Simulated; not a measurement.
# Sr4ZnAs2, r2SCAN with spin-orbit coupling: a self-consistent calculation at fixed positions

Program: an electronic-structure code (development build), plane waves with its own PAW datasets. The cell is a crystal's, with a point defect. It was generated, and needn't be a real material.

## Input

Lengths are in Å, energies in eV and positions fractional. Keys for the starting density, mixing and convergence are left out.

```yaml
crystal:
  lattice:
    - [5.341949, 0.004406, 0.020235]
    - [2.674419, 4.591712, 0.024368]
    - [2.703625, 1.557653, 8.255148]
  atoms:
    - { symbol: Sr, position: [0.801642, 0.824796, 0.62654] }
    - { symbol: Sr, position: [0.228616, 0.196962, 0.367993] }
    - { symbol: Sr, position: [0.62186, 0.616042, 0.149193] }
    - { symbol: Sr, position: [0.358791, 0.394694, 0.844511] }
    - { symbol: Zn, position: [0.017223, 0.976447, 0.002563] }
    - { symbol: As, position: [0.908795, 0.89694, 0.261411] }
    - { symbol: As, position: [0.109267, 0.083314, 0.761181] }
kpoints:
  mp_grid: { grid: [4, 4, 3], shift: [0.0, 0.5, 0.5] }
magnetization:
  noncollinear: true
  spin_orbit: true
scf:
  occupations: { method: fermi_dirac, width: 0.0256 }
hamiltonian:
  pseudopotentials: { kind: paw_fr }
  xc: r2scan
basis:
  ecutwfc: 500
```

## Result

- Free energy: -27252.4922 eV per cell, -3893.2132 eV per atom (its zero depends on the PAW datasets)
- Energy extrapolated to zero smearing: -27252.4864 eV per cell
- Valence electrons: 82
- k-points at the start of the run: 24
- Spin: spinor wavefunctions, with every site's spin moment under 0.01 μB

Electrons near each atom are the smooth valence density's integral over a sphere (radii in Å: Sr 1.40, Zn 1.40, As 1.40). The spheres may overlap, only waves up to 11 Å⁻¹ are summed, and the values aren't ionic charges.

| Atom | Electrons |
|---|---|
| Sr 1 | 8.08 |
| Sr 2 | 8.07 |
| Sr 3 | 8.09 |
| Sr 4 | 8.11 |
| Zn 5 | 12.09 |
| As 6 | 14.38 |
| As 7 | 14.53 |

Long-wave Fourier components of the smooth valence density, as its integral over the cell times exp(-iG·r), in electrons:

| h k l | d, Å | Re | Im |
|---|---|---|---|
| 0 0 1 | 8.240 | 9.37 | -0.20 |
| 1 1 1 | 4.549 | 24.5 | -2.02 |
| 1 0 0 | 4.533 | 24.1 | -3.11 |
| 0 1 0 | 4.507 | 25.5 | 2.75 |
| 1 0 1 | 4.327 | 15.9 | -2.02 |
| 1 1 0 | 4.314 | 8.80 | 2.22 |
| 0 1 1 | 4.311 | 12.4 | 1.78 |
| 0 0 2 | 4.120 | -18.8 | 2.90 |
| 1 1 2 | 3.718 | -2.35 | -0.47 |
| 1 0 -1 | 3.691 | -9.23 | -2.27 |
| 0 1 -1 | 3.674 | -9.72 | 0.03 |
| 1 0 2 | 3.379 | 11.0 | 2.63 |
| 0 1 2 | 3.374 | 8.89 | 2.26 |
| 1 1 -1 | 3.359 | 7.17 | -2.79 |

A later search on this cell and these settings reached a state 13 meV per atom lower, so the state above isn't the ground state.
